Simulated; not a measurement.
# Ge2Eu4, PBE: a self-consistent calculation at fixed positions

Program: an electronic-structure code (development build), plane waves with its own PAW datasets. The cell is a known structure type with other elements put in, at an estimated volume. It was generated, and needn't be a real material.

## Input

Lengths are in Å, energies in eV and positions fractional. Keys for the starting density, mixing and convergence are left out.

```yaml
crystal:
  lattice:
    - [2.90374101, 5.02942466, 0.0]
    - [-2.90374101, 5.02942466, 0.0]
    - [0.0, 0.0, 7.56227625]
  atoms:
    - { symbol: Ge, position: [0.3333, 0.3334, 0.276] }
    - { symbol: Ge, position: [0.6666, 0.6667, 0.776] }
    - { symbol: Eu, position: [0.0, 0.0, 0.028] }
    - { symbol: Eu, position: [0.0, 0.0, 0.528] }
    - { symbol: Eu, position: [0.3333, 0.3334, 0.796] }
    - { symbol: Eu, position: [0.6666, 0.6667, 0.296] }
kpoints:
  mp_grid: { grid: [4, 4, 3], shift: [0.0, 0.0, 0.0] }
magnetization:
  spin_polarized: true
scf:
  occupations: { method: fermi_dirac }
hamiltonian:
  pseudopotentials: { kind: paw }
  xc: pbe
basis:
  ecutwfc: 420
```

## Result

- Free energy: -43658.2670 eV per cell, -7276.3778 eV per atom (its zero depends on the PAW datasets)
- Energy extrapolated to zero smearing: -43658.1525 eV per cell
- Valence electrons: 96
- k-points at the start of the run: 17
- Spin: collinear
- Total spin moment of the cell: about 28.0 μB

Electrons near each atom are the smooth valence density's integral over a sphere (radii in Å: Ge 1.40, Eu 1.40). The spheres may overlap, only waves up to 11 Å⁻¹ are summed, and the values aren't ionic charges. The spin moments are the program's own, from other spheres that don't overlap.

| Atom | Electrons | Spin moment, μB |
|---|---|---|
| Ge 1 | 12.63 | -0.17 |
| Ge 2 | 12.63 | -0.17 |
| Eu 3 | 14.74 | 7.02 |
| Eu 4 | 14.74 | 7.02 |
| Eu 5 | 14.73 | 6.83 |
| Eu 6 | 14.73 | 6.83 |

Long-wave Fourier components of the smooth valence density, as its integral over the cell times exp(-iG·r), in electrons:

| h k l | d, Å | Re | Im |
|---|---|---|---|
| 0 1 0 | 5.029 | 1.19 | 0.01 |
| 1 0 0 | 5.029 | 1.19 | -0.01 |
| 1 1 0 | 5.029 | 1.20 | 0.00 |
| 0 1 1 | 4.188 | 0.75 | -2.81 |
| 0 1 -1 | 4.188 | -0.75 | -2.81 |
| 1 0 1 | 4.188 | 0.75 | -2.81 |
| 1 0 -1 | 4.188 | -0.75 | -2.81 |
| 1 1 1 | 4.188 | -0.75 | 2.81 |
| 1 1 -1 | 4.188 | 0.75 | 2.81 |
| 0 0 2 | 3.781 | -18.4 | 11.7 |
| 0 1 2 | 3.022 | 35.6 | -15.2 |
| 0 1 -2 | 3.022 | 35.6 | 15.2 |
| 1 0 2 | 3.022 | 35.6 | -15.2 |
| 1 0 -2 | 3.022 | 35.6 | 15.2 |

This state isn't known to be the ground state.
